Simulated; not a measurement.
# Ca2TiO3, a composed functional: a self-consistent calculation at fixed positions

Program: an electronic-structure code (development build), plane waves with its own PAW datasets. The cell is a known structure type with other elements put in, at an estimated volume. It was generated, and needn't be a real material.

## Input

Lengths are in Å, energies in eV and positions fractional. Keys for the starting density, mixing and convergence are left out.

```yaml
crystal:
  lattice:
    - [0.0, 0.0, 3.26228052]
    - [0.0, -3.78280372, 0.0]
    - [6.12565966, 1.89140186, -1.63114026]
  atoms:
    - { symbol: Ca, position: [0.65, 0.15, 0.3] }
    - { symbol: Ca, position: [0.35, 0.85, 0.7] }
    - { symbol: Ti, position: [0.0, 0.5, 0.0] }
    - { symbol: O, position: [0.84, 0.34, 0.68] }
    - { symbol: O, position: [0.16, 0.66, 0.32] }
    - { symbol: O, position: [0.0, 0.0, 0.0] }
kpoints:
  mp_grid: { grid: [6, 5, 3], shift: [0.0, 0.0, 0.5] }
magnetization:
  spin_polarized: false
scf:
  occupations: { method: fermi_dirac }
  lower_state_search: "off"
hamiltonian:
  pseudopotentials: { kind: paw }
  xc: { exchange: { rpw86: 0.37, b88: 0.63 }, correlation: lyp }
basis:
  ecutwfc: 420
```

## Result

- Free energy: -7890.2291 eV per cell, -1315.0382 eV per atom (its zero depends on the PAW datasets)
- Energy extrapolated to zero smearing: -7890.2059 eV per cell
- Valence electrons: 50
- k-points at the start of the run: 46
- Spin: not polarised

Electrons near each atom are the smooth valence density's integral over a sphere (radii in Å: Ca 1.40, Ti 1.40, O 0.95). The spheres may overlap, only waves up to 11 Å⁻¹ are summed, and the values aren't ionic charges.

| Atom | Electrons |
|---|---|
| Ca 1 | 8.66 |
| Ca 2 | 8.66 |
| Ti 3 | 11.97 |
| O 4 | 5.73 |
| O 5 | 5.73 |
| O 6 | 5.84 |

Long-wave Fourier components of the smooth valence density, as its integral over the cell times exp(-iG·r), in electrons:

| h k l | d, Å | Re | Im |
|---|---|---|---|
| 0 0 1 | 6.126 | 6.08 | 0.00 |
| 0 1 0 | 3.614 | -1.13 | 0.00 |
| 0 1 -1 | 3.614 | -1.13 | 0.00 |
| 1 0 0 | 3.152 | 10.2 | 0.00 |
| 1 0 -1 | 3.152 | 10.2 | 0.00 |
| 0 0 2 | 3.063 | -3.08 | 0.00 |
| 0 1 1 | 2.775 | -4.07 | 0.00 |
| 0 1 -2 | 2.775 | -4.07 | 0.00 |
| 1 0 1 | 2.549 | 11.6 | 0.00 |
| 1 0 -2 | 2.549 | 11.6 | 0.00 |
| 1 1 -1 | 2.470 | -19.5 | 0.00 |
| 1 -1 0 | 2.470 | -19.5 | 0.00 |
| 1 1 0 | 2.291 | 3.84 | 0.00 |
| 1 1 -2 | 2.291 | 3.84 | 0.00 |

This state isn't known to be the ground state.
